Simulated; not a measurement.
# MgBr2, r2SCAN50: a self-consistent calculation at fixed positions

Program: an electronic-structure code (development build), plane waves with its own PAW datasets. The cell matches entry 9009107 of the Crystallography Open Database, at 1.035 times its volume per atom.

## Input

Lengths are in Å, energies in eV and positions fractional. Keys for the starting density, mixing and convergence are left out.

```yaml
crystal:
  lattice:
    - [3.854378, 0.0, 0.0]
    - [-1.927189, 3.337992, 0.0]
    - [0.0, 0.0, 6.332915]
  atoms:
    - { symbol: Mg, position: [0.0, 0.0, 0.0] }
    - { symbol: Br, position: [0.33333, 0.66667, 0.25] }
    - { symbol: Br, position: [0.66667, 0.33333, 0.75] }
kpoints:
  mp_grid: { grid: [3, 3, 2], shift: [0, 0, 0] }
magnetization:
  spin_polarized: false
scf:
  occupations: { method: cold, width: 0.0514 }
hamiltonian:
  pseudopotentials: { kind: paw }
  xc: r2scan50
basis:
  ecutwfc: 500
```

## Result

The hybrid ran on the mesh above. Its free energy and density were then corrected to a 5×5×3 mesh, by adding the change that an r2SCAN run showed between the two meshes.

- Free energy: -7514.9294 eV per cell, -2504.9765 eV per atom (its zero depends on the PAW datasets)
- Valence electrons: 24
- k-points at the start of the run: 6
- Spin: not polarised

Electrons near each atom are the smooth valence density's integral over a sphere (radii in Å: Mg 1.40, Br 1.40). The spheres may overlap, only waves up to 11 Å⁻¹ are summed, and the values aren't ionic charges.

| Atom | Electrons |
|---|---|
| Mg 1 | 8.75 |
| Br 2 | 6.14 |
| Br 3 | 6.14 |

Long-wave Fourier components of the smooth valence density, as its integral over the cell times exp(-iG·r), in electrons:

| h k l | d, Å | Re | Im |
|---|---|---|---|
| 0 0 1 | 6.333 | 8.82 | 0.00 |
| 0 1 0 | 3.338 | 3.86 | 0.00 |
| 1 0 0 | 3.338 | 3.86 | 0.00 |
| 1 -1 0 | 3.338 | 3.86 | 0.00 |
| 0 0 2 | 3.167 | 0.86 | 0.00 |
| 0 1 1 | 2.953 | 11.8 | 0.00 |
| 0 1 -1 | 2.953 | 2.09 | 0.00 |
| 1 0 1 | 2.953 | 2.09 | 0.00 |
| 1 0 -1 | 2.953 | 11.8 | 0.00 |
| 1 -1 1 | 2.953 | 11.8 | 0.00 |
| 1 -1 -1 | 2.953 | 2.09 | 0.00 |
| 0 1 2 | 2.297 | 7.74 | 0.00 |
| 0 1 -2 | 2.297 | 7.53 | 0.00 |
| 1 0 2 | 2.297 | 7.53 | 0.00 |

This state isn't known to be the ground state.
